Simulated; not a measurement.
# YbP, PBE +U: a self-consistent calculation at fixed positions

Program: an electronic-structure code (development build), plane waves with its own PAW datasets. The cell is a known structure type with other elements put in, at an estimated volume. It was generated, and needn't be a real material.

## Input

Lengths are in Å, energies in eV and positions fractional. Keys for the starting density, mixing and convergence are left out.

```yaml
crystal:
  lattice:
    - [0.0, 2.76895907, 2.76895907]
    - [2.76895907, 0.0, 2.76895907]
    - [2.76895907, 2.76895907, 0.0]
  atoms:
    - { symbol: Yb, position: [0.0, 0.0, 0.0], spin: 0.77 }
    - { symbol: P, position: [0.5, 0.5, 0.5], spin: 0.6 }
kpoints:
  mp_grid: { grid: [6, 6, 6], shift: [0.0, 0.0, 0.0] }
magnetization:
  spin_polarized: true
scf:
  occupations: { method: fermi_dirac, width: 0.0396 }
hamiltonian:
  pseudopotentials: { kind: paw }
  xc: pbe
  hubbard:
    projectors: all-electron-ortho-atomic
    sites: [{ species: Yb, l: f, u_eff: 2.75 }]
basis:
  ecutwfc: 420
```

## Result

- Free energy: -14552.5156 eV per cell, -7276.2578 eV per atom (its zero depends on the PAW datasets)
- Valence electrons: 29
- Spin: collinear
- Total spin moment of the cell: about 0.5 μB

Electrons near each atom are the smooth valence density's integral over a sphere (radii in Å: Yb 1.40, P 1.39). The spheres may overlap, only waves up to 11 Å⁻¹ are summed, and the values aren't ionic charges. The spin moments are the program's own, from other spheres that don't overlap.

| Atom | Electrons | Spin moment, μB |
|---|---|---|
| Yb 1 | 22.09 | 0.51 |
| P 2 | 4.62 | 0.02 |

Eigenvalues of the Hubbard occupation matrices (spin up; spin down):

- Yb 1 4f: 0.99 0.99 0.99 1.00 1.00 1.00 1.00; 0.51 0.99 0.99 1.00 1.00 1.00 1.00

Long-wave Fourier components of the smooth valence density, as its integral over the cell times exp(-iG·r), in electrons:

| h k l | d, Å | Re | Im |
|---|---|---|---|
| 0 0 1 | 3.197 | 14.9 | 0.00 |
| 0 1 0 | 3.197 | 14.9 | 0.00 |
| 1 0 0 | 3.197 | 14.9 | 0.00 |
| 1 1 1 | 3.197 | 14.9 | 0.00 |
| 0 1 1 | 2.769 | 17.1 | 0.00 |
| 1 0 1 | 2.769 | 17.1 | 0.00 |
| 1 1 0 | 2.769 | 17.1 | 0.00 |
| 0 1 -1 | 1.958 | 11.8 | 0.00 |
| 1 0 -1 | 1.958 | 11.8 | 0.00 |
| 1 1 2 | 1.958 | 11.8 | 0.00 |
| 1 2 1 | 1.958 | 11.8 | 0.00 |
| 1 -1 0 | 1.958 | 11.8 | 0.00 |
| 2 1 1 | 1.958 | 11.8 | 0.00 |
| 0 1 2 | 1.670 | 9.56 | 0.00 |

This state isn't known to be the ground state.
